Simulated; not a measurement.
# CeO3V, r2SCAN: a self-consistent calculation at fixed positions

Program: an electronic-structure code (development build), plane waves with its own PAW datasets. The cell matches entry 4124857 of the Crystallography Open Database, at 1.034 times its volume per atom.

## Input

Lengths are in Å, energies in eV and positions fractional. Keys for the starting density, mixing and convergence are left out.

```yaml
crystal:
  lattice:
    - [3.944374, 0.0, 0.0]
    - [0.0, 3.944374, 0.0]
    - [0.0, 0.0, 3.944374]
  atoms:
    - { symbol: Ce, position: [0.0, 0.0, 0.0] }
    - { symbol: O, position: [0.5, 0.5, 0.0] }
    - { symbol: O, position: [0.0, 0.5, 0.5] }
    - { symbol: O, position: [0.5, 0.0, 0.5] }
    - { symbol: V, position: [0.5, 0.5, 0.5] }
kpoints:
  mp_grid: { grid: [5, 5, 5], shift: [0.5, 0.5, 0.5] }
magnetization:
  spin_polarized: false
scf:
  occupations: { method: gaussian, width: 0.0506 }
  lower_state_search: "off"
hamiltonian:
  pseudopotentials: { kind: paw }
  xc: r2scan
basis:
  ecutwfc: 500
```

## Result

- Free energy: -11219.4181 eV per cell, -2243.8836 eV per atom (its zero depends on the PAW datasets)
- Energy extrapolated to zero smearing: -11219.4074 eV per cell
- Valence electrons: 43
- k-points at the start of the run: 10
- Spin: not polarised

Electrons near each atom are the smooth valence density's integral over a sphere (radii in Å: Ce 1.40, O 0.95, V 1.40). The spheres may overlap, only waves up to 11 Å⁻¹ are summed, and the values aren't ionic charges.

| Atom | Electrons |
|---|---|
| Ce 1 | 9.16 |
| O 2 | 5.74 |
| O 3 | 5.74 |
| O 4 | 5.74 |
| V 5 | 13.14 |

Long-wave Fourier components of the smooth valence density, as the integral over the cell of the density times exp(-iG·r), in electrons:

| h k l | d, Å | Re | Im |
|---|---|---|---|
| 0 0 1 | 3.944 | -8.30 | 0.00 |
| 0 1 0 | 3.944 | -8.30 | 0.00 |
| 1 0 0 | 3.944 | -8.30 | 0.00 |
| 0 1 1 | 2.789 | 7.54 | 0.00 |
| 0 1 -1 | 2.789 | 7.54 | 0.00 |
| 1 0 1 | 2.789 | 7.54 | 0.00 |
| 1 0 -1 | 2.789 | 7.54 | 0.00 |
| 1 1 0 | 2.789 | 7.54 | 0.00 |
| 1 -1 0 | 2.789 | 7.54 | 0.00 |
| 1 1 1 | 2.277 | 6.72 | 0.00 |
| 1 1 -1 | 2.277 | 6.72 | 0.00 |
| 1 -1 1 | 2.277 | 6.72 | 0.00 |
| 1 -1 -1 | 2.277 | 6.72 | 0.00 |
| 0 0 2 | 1.972 | 15.9 | 0.00 |

This state isn't known to be the ground state. Spin polarisation was switched off, and a magnetic state may lie much lower.
